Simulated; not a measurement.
# Sc2Al2O2C2, r2SCAN: a self-consistent calculation at fixed positions

Program: an electronic-structure code (development build), plane waves with its own PAW datasets. The cell is disordered. It was generated, and needn't be a real material.

## Input

Lengths are in Å, energies in eV and positions fractional. Keys for the starting density, mixing and convergence are left out.

```yaml
crystal:
  lattice:
    - [4.559575, -0.692426, -1.169531]
    - [0.845692, 5.342326, -0.02334]
    - [-0.273912, 0.539164, 4.068223]
  atoms:
    - { symbol: Sc, position: [0.020648, 0.47702, 0.434431] }
    - { symbol: Sc, position: [0.697592, 0.795863, 0.764557] }
    - { symbol: Al, position: [0.66562, 0.11509, 0.202534] }
    - { symbol: Al, position: [0.284039, 0.826937, 0.080936] }
    - { symbol: O, position: [0.072162, 0.905302, 0.460764] }
    - { symbol: O, position: [0.406624, 0.500404, 0.947251] }
    - { symbol: C, position: [0.981343, 0.201069, 0.947869] }
    - { symbol: C, position: [0.507456, 0.483824, 0.392714] }
kpoints:
  mp_grid: { grid: [4, 4, 5], shift: [0.5, 0.5, 0.5] }
magnetization:
  spin_polarized: false
scf:
  occupations: { method: fermi_dirac }
  lower_state_search: "off"
hamiltonian:
  pseudopotentials: { kind: paw }
  xc: r2scan
basis:
  ecutwfc: 500
```

## Result

- Free energy: -6997.9467 eV per cell, -874.7433 eV per atom (its zero depends on the PAW datasets)
- Energy extrapolated to zero smearing: -6997.8878 eV per cell
- Valence electrons: 48
- k-points at the start of the run: 40
- Spin: not polarised

Electrons near each atom are the smooth valence density's integral over a sphere (radii in Å: Sc 1.40, Al 1.40, O 0.95, C 1.06). The spheres may overlap, only waves up to 11 Å⁻¹ are summed, and the values aren't ionic charges.

| Atom | Electrons |
|---|---|
| Sc 1 | 9.67 |
| Sc 2 | 9.75 |
| Al 3 | 2.43 |
| Al 4 | 2.57 |
| O 5 | 5.61 |
| O 6 | 5.67 |
| C 7 | 3.45 |
| C 8 | 3.63 |

Long-wave Fourier components of the smooth valence density, as its integral over the cell times exp(-iG·r), in electrons:

| h k l | d, Å | Re | Im |
|---|---|---|---|
| 0 1 0 | 5.367 | -7.37 | 7.07 |
| 1 0 0 | 4.493 | 4.88 | 1.88 |
| 0 0 1 | 3.858 | -4.67 | 2.54 |
| 1 0 -1 | 3.563 | -3.64 | 5.12 |
| 1 1 0 | 3.529 | -0.85 | 0.85 |
| 1 -1 0 | 3.367 | 6.89 | 6.77 |
| 0 1 1 | 3.335 | -4.16 | 0.46 |
| 1 -1 -1 | 3.080 | 11.0 | -0.44 |
| 0 1 -1 | 2.964 | 6.20 | -5.79 |
| 1 1 -1 | 2.869 | 3.05 | 4.26 |
| 0 2 0 | 2.683 | 6.61 | 7.77 |
| 1 0 1 | 2.543 | -13.4 | -3.12 |
| 1 1 1 | 2.401 | 2.99 | -3.64 |
| 1 2 0 | 2.354 | 0.55 | -4.89 |

This state isn't known to be the ground state.
